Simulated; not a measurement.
# C3H4, BLYP: a self-consistent calculation at fixed positions

Program: an electronic-structure code (development build), plane waves with its own PAW datasets. The system is an isolated atom, molecule or cluster in a periodic box.

## Input

Lengths are in Å, energies in eV and positions fractional. Keys for the starting density, mixing and convergence are left out.

```yaml
crystal:
  lattice:
    - [15.246355, 0.0, 0.0]
    - [0.0, 12.98913, 0.0]
    - [0.0, 0.0, 13.816611]
  atoms:
    - { symbol: C, position: [0.569174933, 0.471661642, 0.453059179] }
    - { symbol: C, position: [0.491297118, 0.491343586, 0.50051349] }
    - { symbol: C, position: [0.430559826, 0.517478352, 0.54389386] }
    - { symbol: H, position: [0.567391186, 0.421162796, 0.395939222] }
    - { symbol: H, position: [0.641190424, 0.505408689, 0.471313945] }
    - { symbol: H, position: [0.358809576, 0.486883533, 0.537436674] }
    - { symbol: H, position: [0.427662299, 0.578837204, 0.604060778] }
kpoints:
  mp_grid: { grid: [1, 1, 1], shift: [0.0, 0.0, 0.0] }
magnetization:
  spin_polarized: false
scf:
  occupations: { method: fermi_dirac }
  lower_state_search: "off"
hamiltonian:
  pseudopotentials: { kind: paw }
  xc: blyp
basis:
  ecutwfc: 420
```

## Result

- Free energy: -814.2939 eV per cell, -116.3277 eV per atom (its zero depends on the PAW datasets)
- Energy extrapolated to zero smearing: -814.2262 eV per cell
- Valence electrons: 16
- k-points at the start of the run: 1
- Spin: not polarised

Electrons near each atom are the smooth valence density's integral over a sphere (radii in Å: C 1.06, H 0.66). The spheres may overlap, only waves up to 11 Å⁻¹ are summed, and the values aren't ionic charges.

| Atom | Electrons |
|---|---|
| C 1 | 4.44 |
| C 2 | 4.78 |
| C 3 | 4.87 |
| H 4 | 0.94 |
| H 5 | 0.72 |
| H 6 | 0.75 |
| H 7 | 0.76 |

Long-wave Fourier components of the smooth valence density, as its integral over the cell times exp(-iG·r), in electrons:

| h k l | d, Å | Re | Im |
|---|---|---|---|
| 1 0 0 | 15.246 | -14.1 | -0.19 |
| 0 0 1 | 13.817 | -14.8 | -0.04 |
| 0 1 0 | 12.989 | -15.2 | -0.55 |
| 1 0 1 | 10.238 | 14.7 | 0.25 |
| 1 0 -1 | 10.238 | 11.4 | 0.12 |
| 1 1 0 | 9.887 | 14.1 | 0.69 |
| 1 -1 0 | 9.887 | 12.6 | -0.29 |
| 0 1 1 | 9.464 | 13.4 | 0.55 |
| 0 1 -1 | 9.464 | 14.9 | 0.48 |
| 1 1 1 | 8.041 | -14.0 | -0.75 |
| 1 1 -1 | 8.041 | -12.2 | -0.57 |
| 1 -1 1 | 8.041 | -14.0 | 0.26 |
| 1 -1 -1 | 8.041 | -9.50 | 0.28 |
| 2 0 0 | 7.623 | 9.27 | 0.36 |

This state isn't known to be the ground state.
